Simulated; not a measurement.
# B3Br4, r2SCAN: a self-consistent calculation at fixed positions

Program: an electronic-structure code (development build), plane waves with its own PAW datasets. The cell is a crystal's, with a point defect. It was generated, and needn't be a real material.

## Input

Lengths are in Å, energies in eV and positions fractional. Keys for the starting density, mixing and convergence are left out.

```yaml
crystal:
  lattice:
    - [-2.937762, 2.856894, 5.676901]
    - [2.97266, -2.869847, 5.700827]
    - [2.904417, 2.812577, 0.005486]
  atoms:
    - { symbol: B, position: [0.122487, 0.119075, 0.456101] }
    - { symbol: B, position: [0.184096, 0.609941, 0.984846] }
    - { symbol: B, position: [0.620666, 0.662097, 0.494944] }
    - { symbol: Br, position: [0.027673, 0.007628, 0.97383] }
    - { symbol: Br, position: [0.007886, 0.509053, 0.515705] }
    - { symbol: Br, position: [0.509575, 0.923915, 0.515214] }
    - { symbol: Br, position: [0.574313, 0.4584, 0.079583] }
kpoints:
  mp_grid: { grid: [3, 3, 5], shift: [0.0, 0.0, 0.0] }
magnetization:
  spin_polarized: false
scf:
  occupations: { method: fermi_dirac }
  lower_state_search: "off"
hamiltonian:
  pseudopotentials: { kind: paw }
  xc: r2scan
basis:
  ecutwfc: 500
```

## Result

- Free energy: -11632.2952 eV per cell, -1661.7565 eV per atom (its zero depends on the PAW datasets)
- Energy extrapolated to zero smearing: -11632.2498 eV per cell
- Valence electrons: 37
- k-points at the start of the run: 23
- Spin: not polarised

Electrons near each atom are the smooth valence density's integral over a sphere (radii in Å: B 1.15, Br 1.40). The spheres may overlap, only waves up to 11 Å⁻¹ are summed, and the values aren't ionic charges.

| Atom | Electrons |
|---|---|
| B 1 | 2.14 |
| B 2 | 2.00 |
| B 3 | 2.64 |
| Br 4 | 6.06 |
| Br 5 | 5.99 |
| Br 6 | 6.31 |
| Br 7 | 5.99 |

Long-wave Fourier components of the smooth valence density, as its integral over the cell times exp(-iG·r), in electrons:

| h k l | d, Å | Re | Im |
|---|---|---|---|
| 0 1 0 | 6.684 | -1.92 | 3.16 |
| 1 0 0 | 6.648 | 1.57 | -0.56 |
| 1 1 0 | 5.689 | 0.58 | -6.28 |
| 1 -1 0 | 4.113 | 1.51 | -0.06 |
| 0 0 1 | 4.041 | -2.19 | -0.88 |
| 0 1 1 | 3.501 | -1.38 | -0.36 |
| 1 0 -1 | 3.491 | 0.62 | -2.57 |
| 1 2 0 | 3.452 | 0.35 | -5.85 |
| 2 1 0 | 3.437 | 1.90 | 2.61 |
| 0 1 -1 | 3.417 | 0.55 | -3.85 |
| 1 0 1 | 3.417 | 1.93 | 1.28 |
| 0 2 0 | 3.342 | 11.3 | -0.28 |
| 2 0 0 | 3.324 | 10.8 | -8.40 |
| 1 1 1 | 3.298 | 12.5 | 2.01 |

This state isn't known to be the ground state.
